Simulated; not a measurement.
# SnHfPd, a composed functional: a self-consistent calculation at fixed positions

Program: an electronic-structure code (development build), plane waves with its own PAW datasets. The cell is strained, with displaced atoms. It was generated, and needn't be a real material.

## Input

Lengths are in Å, energies in eV and positions fractional. Keys for the starting density, mixing and convergence are left out.

```yaml
crystal:
  lattice:
    - [-0.00671, 3.178043, 3.195588]
    - [3.235002, -0.027572, 3.21645]
    - [3.229253, 3.193155, -0.021822]
  atoms:
    - { symbol: Sn, position: [0.501939, 0.490794, 0.501305] }
    - { symbol: Hf, position: [0.016332, 0.01184, 0.992852] }
    - { symbol: Pd, position: [0.235781, 0.253913, 0.246099] }
kpoints:
  mp_grid: { grid: [5, 5, 5], shift: [0.0, 0.0, 0.5] }
magnetization:
  spin_polarized: false
scf:
  occupations: { method: fermi_dirac }
  lower_state_search: "off"
hamiltonian:
  pseudopotentials: { kind: paw }
  xc: { exchange: r2scan, correlation: pbe }
basis:
  ecutwfc: 500
```

## Result

- Free energy: -28756.4894 eV per cell, -9585.4965 eV per atom (its zero depends on the PAW datasets)
- Energy extrapolated to zero smearing: -28756.4877 eV per cell
- Valence electrons: 58
- k-points at the start of the run: 63
- Spin: not polarised

Electrons near each atom are the smooth valence density's integral over a sphere (radii in Å: Sn 1.40, Hf 1.40, Pd 1.40). The spheres may overlap, only waves up to 11 Å⁻¹ are summed, and the values aren't ionic charges.

| Atom | Electrons |
|---|---|
| Sn 1 | 12.36 |
| Hf 2 | 23.78 |
| Pd 3 | 17.57 |

Long-wave Fourier components of the smooth valence density, as the integral over the cell of the density times exp(-iG·r), in electrons:

| h k l | d, Å | Re | Im |
|---|---|---|---|
| 0 1 0 | 3.736 | 9.56 | -15.5 |
| 0 0 1 | 3.727 | 10.2 | -12.5 |
| 1 0 0 | 3.703 | 11.0 | -15.3 |
| 1 1 1 | 3.693 | 8.51 | 10.4 |
| 0 1 1 | 3.236 | 14.5 | -0.11 |
| 1 1 0 | 3.217 | 14.2 | -3.60 |
| 1 0 1 | 3.199 | 14.4 | -2.61 |
| 0 1 -1 | 2.284 | 28.8 | -1.69 |
| 1 0 -1 | 2.281 | 28.7 | -1.51 |
| 1 2 1 | 2.281 | 28.5 | -1.70 |
| 1 -1 0 | 2.279 | 28.8 | 0.18 |
| 1 1 2 | 2.271 | 28.6 | -0.03 |
| 2 1 1 | 2.253 | 28.0 | -1.51 |
| 0 2 1 | 1.952 | 6.94 | 5.19 |

This state isn't known to be the ground state.
